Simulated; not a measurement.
# Si4Gd2Ag4, PBE +U: a self-consistent calculation at fixed positions

Program: an electronic-structure code (development build), plane waves with its own PAW datasets. The cell is a known structure type with other elements put in, at an estimated volume. It was generated, and needn't be a real material.

## Input

Lengths are in Å, energies in eV and positions fractional. Keys for the starting density, mixing and convergence are left out.

```yaml
crystal:
  lattice:
    - [4.28579112, 4.28579112, 0.0]
    - [6.42868719, 2.14289607, -5.36859192]
    - [2.14289607, 6.42868719, -5.36859192]
  atoms:
    - { symbol: Si, position: [0.256, 0.122, 0.122] }
    - { symbol: Si, position: [0.756, 0.622, 0.622] }
    - { symbol: Si, position: [0.244, 0.378, 0.378] }
    - { symbol: Si, position: [0.744, 0.878, 0.878] }
    - { symbol: Gd, position: [0.0, 0.0, 0.0] }
    - { symbol: Gd, position: [0.5, 0.5, 0.5] }
    - { symbol: Ag, position: [0.25, 0.0, 0.5] }
    - { symbol: Ag, position: [0.75, 0.5, 0.0] }
    - { symbol: Ag, position: [0.25, 0.5, 0.0] }
    - { symbol: Ag, position: [0.75, 0.0, 0.5] }
kpoints:
  mp_grid: { grid: [5, 4, 4], shift: [0.0, 0.0, 0.0] }
magnetization:
  spin_polarized: true
scf:
  occupations: { method: cold, width: 0.1211 }
hamiltonian:
  pseudopotentials: { kind: paw }
  xc: pbe
  hubbard:
    projectors: all-electron-ortho-atomic
    sites: [{ species: Gd, l: f, u_eff: 3.44 }]
basis:
  ecutwfc: 420
```

## Result

- Free energy: -51573.0673 eV per cell, -5157.3067 eV per atom (its zero depends on the PAW datasets)
- Energy extrapolated to zero smearing: -51573.0690 eV per cell
- Valence electrons: 128
- k-points at the start of the run: 27
- Spin: collinear
- Total spin moment of the cell: about 14.1 μB

Electrons near each atom are the smooth valence density's integral over a sphere (radii in Å: Si 1.40, Gd 1.40, Ag 1.40). The spheres may overlap, only waves up to 11 Å⁻¹ are summed, and the values aren't ionic charges. The spin moments are the program's own, from other spheres that don't overlap.

| Atom | Electrons | Spin moment, μB |
|---|---|---|
| Si 1 | 3.37 | -0.03 |
| Si 2 | 3.37 | -0.03 |
| Si 3 | 3.37 | -0.03 |
| Si 4 | 3.37 | -0.03 |
| Gd 5 | 15.56 | 7.09 |
| Gd 6 | 15.56 | 7.09 |
| Ag 7 | 18.29 | -0.01 |
| Ag 8 | 18.29 | -0.01 |
| Ag 9 | 18.29 | -0.01 |
| Ag 10 | 18.29 | -0.01 |

Long-wave Fourier components of the smooth valence density, as its integral over the cell times exp(-iG·r), in electrons:

| h k l | d, Å | Re | Im |
|---|---|---|---|
| 0 1 1 | 5.369 | -36.3 | 0.00 |
| 1 1 2 | 3.980 | 19.7 | 0.00 |
| 1 0 1 | 3.980 | 19.7 | 0.00 |
| 1 2 1 | 3.980 | 19.7 | 0.00 |
| 1 1 0 | 3.980 | 19.7 | 0.00 |
| 0 1 -1 | 3.030 | -25.8 | 0.00 |
| 2 2 2 | 3.030 | -25.7 | 0.00 |
| 1 2 3 | 2.747 | 21.1 | 0.00 |
| 1 -1 0 | 2.747 | 21.1 | 0.00 |
| 1 0 -1 | 2.747 | 21.1 | 0.00 |
| 1 3 2 | 2.747 | 21.1 | 0.00 |
| 0 2 2 | 2.684 | 61.8 | 0.00 |
| 0 0 2 | 2.639 | 63.8 | 0.00 |
| 0 2 0 | 2.639 | 63.8 | 0.00 |

This state isn't known to be the ground state.
